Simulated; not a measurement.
# In2Te4K2, a composed functional: a self-consistent calculation at fixed positions

Program: an electronic-structure code (development build), plane waves with its own PAW datasets. The cell is a known structure type with other elements put in, at an estimated volume, with no exact symmetry. It was generated, and needn't be a real material.

## Input

Lengths are in Å, energies in eV and positions fractional. Keys for the starting density, mixing and convergence are left out.

```yaml
crystal:
  lattice:
    - [-4.31273963, 4.34091608, 3.58020513]
    - [4.43950103, -4.29138267, 3.66924199]
    - [4.37378978, 4.35243282, -3.5230973]
  atoms:
    - { symbol: In, position: [0.776235, 0.261368, 0.501941] }
    - { symbol: In, position: [0.244068, 0.764414, 0.494265] }
    - { symbol: Te, position: [0.689516, 0.161155, 0.833869] }
    - { symbol: Te, position: [0.188745, 0.327022, 0.513307] }
    - { symbol: Te, position: [0.320547, 0.84891, 0.142191] }
    - { symbol: Te, position: [0.804768, 0.66711, 0.496295] }
    - { symbol: K, position: [0.262863, 0.293273, 0.008681] }
    - { symbol: K, position: [0.751655, 0.7548, 0.035263] }
kpoints:
  mp_grid: { grid: [3, 3, 3], shift: [0.5, 0.0, 0.5] }
magnetization:
  spin_polarized: false
scf:
  occupations: { method: fermi_dirac }
  lower_state_search: "off"
hamiltonian:
  pseudopotentials: { kind: paw }
  xc: { exchange: { rpw86: 0.29, pbe: 0.71 }, correlation: vwn5 }
basis:
  ecutwfc: 420
```

## Result

- Free energy: -42689.0510 eV per cell, -5336.1314 eV per atom (its zero depends on the PAW datasets)
- Energy extrapolated to zero smearing: -42689.0506 eV per cell
- Valence electrons: 108
- k-points at the start of the run: 14
- Spin: not polarised

Electrons near each atom are the smooth valence density's integral over a sphere (radii in Å: In 1.40, Te 1.40, K 1.40). The spheres may overlap, only waves up to 11 Å⁻¹ are summed, and the values aren't ionic charges.

| Atom | Electrons |
|---|---|
| In 1 | 11.50 |
| In 2 | 11.42 |
| Te 3 | 14.20 |
| Te 4 | 14.20 |
| Te 5 | 14.18 |
| Te 6 | 14.18 |
| K 7 | 7.84 |
| K 8 | 7.83 |

Long-wave Fourier components of the smooth valence density, as the integral over the cell of the density times exp(-iG·r), in electrons:

| h k l | d, Å | Re | Im |
|---|---|---|---|
| 0 0 1 | 6.230 | -19.5 | -0.31 |
| 1 -1 0 | 6.145 | -16.5 | 1.23 |
| 0 1 0 | 5.691 | 0.49 | -0.47 |
| 1 0 0 | 5.602 | 0.48 | 0.42 |
| 0 1 -1 | 5.530 | -1.88 | 1.75 |
| 1 0 -1 | 5.505 | -0.10 | -2.12 |
| 1 -1 -1 | 4.404 | 7.23 | 3.53 |
| 1 -1 1 | 4.346 | -1.88 | -0.68 |
| 1 1 -1 | 3.623 | 15.2 | 1.86 |
| 0 1 1 | 3.523 | 32.6 | 0.93 |
| 1 0 1 | 3.486 | -29.1 | -0.83 |
| 1 -2 0 | 3.475 | -39.8 | -0.91 |
| 1 -2 1 | 3.423 | 23.8 | -0.61 |
| 1 0 -2 | 3.417 | 28.9 | -3.64 |

This state isn't known to be the ground state.
